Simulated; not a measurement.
# S4GaInCd, a composed functional: a self-consistent calculation at fixed positions

Program: an electronic-structure code (development build), plane waves with its own PAW datasets. The cell is strained, with displaced atoms. It was generated, and needn't be a real material.

## Input

Lengths are in Å, energies in eV and positions fractional. Keys for the starting density, mixing and convergence are left out.

```yaml
crystal:
  lattice:
    - [3.924455, 0.015799, 0.028255]
    - [-1.948545, 3.385265, 0.019947]
    - [0.091839, 0.127887, 12.782869]
  atoms:
    - { symbol: S, position: [0.0304, 0.040174, 0.341293] }
    - { symbol: S, position: [0.352922, 0.644759, 0.099387] }
    - { symbol: Ga, position: [0.348508, 0.619424, 0.28787] }
    - { symbol: In, position: [0.277638, 0.597979, 0.806675] }
    - { symbol: Cd, position: [0.985825, 0.947538, 0.545168] }
    - { symbol: S, position: [0.600339, 0.214183, 0.917152] }
    - { symbol: S, position: [0.420129, 0.74091, 0.61475] }
kpoints:
  mp_grid: { grid: [3, 3, 1], shift: [0, 0, 0] }
magnetization:
  spin_polarized: false
scf:
  occupations: { method: fermi_dirac }
hamiltonian:
  pseudopotentials: { kind: paw }
  xc:
    exchange: pbe
    correlation: pbe
    exx: { coeff: 0.322, omega: 0.277 }
basis:
  ecutwfc: 420
```

## Result

The hybrid ran on the mesh above. Its free energy and density were then corrected to a 5×5×2 mesh, by adding the change that a PBE run showed between the two meshes.

- Free energy: -21256.2945 eV per cell, -3036.6135 eV per atom (its zero depends on the PAW datasets)
- Valence electrons: 70
- k-points at the start of the run: 5
- Spin: not polarised

Electrons near each atom are the smooth valence density's integral over a sphere (radii in Å: S 1.32, Ga 1.40, In 1.40, Cd 1.40). The spheres may overlap, only waves up to 11 Å⁻¹ are summed, and the values aren't ionic charges.

| Atom | Electrons |
|---|---|
| S 1 | 5.52 |
| S 2 | 5.01 |
| Ga 3 | 12.15 |
| In 4 | 11.35 |
| Cd 5 | 19.02 |
| S 6 | 5.10 |
| S 7 | 5.68 |

Long-wave Fourier components of the smooth valence density, as its integral over the cell times exp(-iG·r), in electrons:

| h k l | d, Å | Re | Im |
|---|---|---|---|
| 0 0 1 | 12.780 | -14.9 | 3.27 |
| 0 0 2 | 6.390 | -0.89 | 1.86 |
| 0 0 3 | 4.260 | -7.31 | 18.2 |
| 1 0 0 | 3.409 | 3.36 | -17.5 |
| 0 1 0 | 3.393 | 1.66 | 17.8 |
| 1 -1 0 | 3.385 | 7.88 | 17.6 |
| 1 0 1 | 3.312 | -18.1 | 2.35 |
| 0 1 1 | 3.295 | -15.2 | -3.72 |
| 1 0 -1 | 3.275 | -13.6 | -4.52 |
| 1 -1 1 | 3.274 | -13.1 | -0.31 |
| 1 -1 -1 | 3.271 | -21.5 | 4.24 |
| 0 1 -1 | 3.263 | -16.7 | -9.86 |
| 0 0 4 | 3.195 | 3.60 | -30.3 |
| 1 0 2 | 3.036 | 19.0 | 7.35 |

This state isn't known to be the ground state.
